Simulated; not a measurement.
# Zn2Sn2Cu4Se8, PBE: a self-consistent calculation at fixed positions

Program: an electronic-structure code (development build), plane waves with its own PAW datasets. The cell is a slab in vacuum. It was generated, and needn't be a real material.

## Input

Lengths are in Å, energies in eV and positions fractional. Keys for the starting density, mixing and convergence are left out.

```yaml
crystal:
  lattice:
    - [5.54984, 0.0, 0.0]
    - [2.748822, 6.05577, 0.0]
    - [0.0, 0.0, 27.04545551]
  atoms:
    - { symbol: Zn, position: [0.945209, 0.076157, 0.3572606] }
    - { symbol: Zn, position: [0.77707, 0.49393, 0.54060217] }
    - { symbol: Sn, position: [0.342434, 0.273794, 0.44965394] }
    - { symbol: Sn, position: [0.175907, 0.675357, 0.62587505] }
    - { symbol: Cu, position: [0.05695, 0.885999, 0.49193115] }
    - { symbol: Cu, position: [0.873961, 0.276596, 0.66674877] }
    - { symbol: Cu, position: [0.633138, 0.658574, 0.39841748] }
    - { symbol: Cu, position: [0.479238, 0.080847, 0.58464517] }
    - { symbol: Se, position: [0.941014, 0.615208, 0.47161164] }
    - { symbol: Se, position: [0.776688, 0.013302, 0.65588591] }
    - { symbol: Se, position: [0.878663, 0.747272, 0.33325123] }
    - { symbol: Se, position: [0.652845, 0.149572, 0.51119378] }
    - { symbol: Se, position: [0.541633, 0.3936, 0.38028201] }
    - { symbol: Se, position: [0.355867, 0.815661, 0.55880451] }
    - { symbol: Se, position: [0.3056, 0.952981, 0.42726571] }
    - { symbol: Se, position: [0.083834, 0.406995, 0.60735749] }
kpoints:
  mp_grid: { grid: [4, 3, 1], shift: [0.0, 0.5, 0.0] }
magnetization:
  spin_polarized: false
scf:
  occupations: { method: fermi_dirac }
hamiltonian:
  pseudopotentials: { kind: paw }
  xc: pbe
basis:
  ecutwfc: 420
```

## Result

- Free energy: -88937.3554 eV per cell, -5558.5847 eV per atom (its zero depends on the PAW datasets)
- Energy extrapolated to zero smearing: -88937.2319 eV per cell
- Valence electrons: 256
- k-points at the start of the run: 7
- Spin: not polarised

Electrons near each atom are the smooth valence density's integral over a sphere (radii in Å: Zn 1.40, Sn 1.40, Cu 1.40, Se 1.40). The spheres may overlap, only waves up to 11 Å⁻¹ are summed, and the values aren't ionic charges.

| Atom | Electrons |
|---|---|
| Zn 1 | 11.10 |
| Zn 2 | 11.34 |
| Sn 3 | 12.70 |
| Sn 4 | 12.72 |
| Cu 5 | 18.97 |
| Cu 6 | 18.71 |
| Cu 7 | 19.09 |
| Cu 8 | 18.79 |
| Se 9 | 15.29 |
| Se 10 | 15.34 |
| Se 11 | 14.89 |
| Se 12 | 15.39 |
| Se 13 | 15.37 |
| Se 14 | 15.31 |
| Se 15 | 15.42 |
| Se 16 | 15.58 |

Long-wave Fourier components of the smooth valence density, as its integral over the cell times exp(-iG·r), in electrons:

| h k l | d, Å | Re | Im |
|---|---|---|---|
| 0 0 1 | 27.046 | -203 | 8.45 |
| 0 0 2 | 13.523 | 84.0 | -8.02 |
| 0 0 3 | 9.015 | 19.4 | -1.13 |
| 0 0 4 | 6.761 | -51.2 | 9.97 |
| 0 1 0 | 6.056 | 16.0 | 5.77 |
| 0 1 1 | 5.909 | 12.4 | 0.01 |
| 0 1 -1 | 5.909 | -39.1 | -15.8 |
| 0 1 2 | 5.527 | -18.7 | 0.99 |
| 0 1 -2 | 5.527 | 36.1 | 22.8 |
| 0 0 5 | 5.409 | 21.0 | -9.84 |
| 1 0 0 | 5.054 | 12.4 | 23.4 |
| 1 1 0 | 5.037 | 2.86 | 6.69 |
| 0 1 3 | 5.027 | -2.12 | -4.82 |
| 0 1 -3 | 5.027 | -14.0 | -21.2 |

This state isn't known to be the ground state.
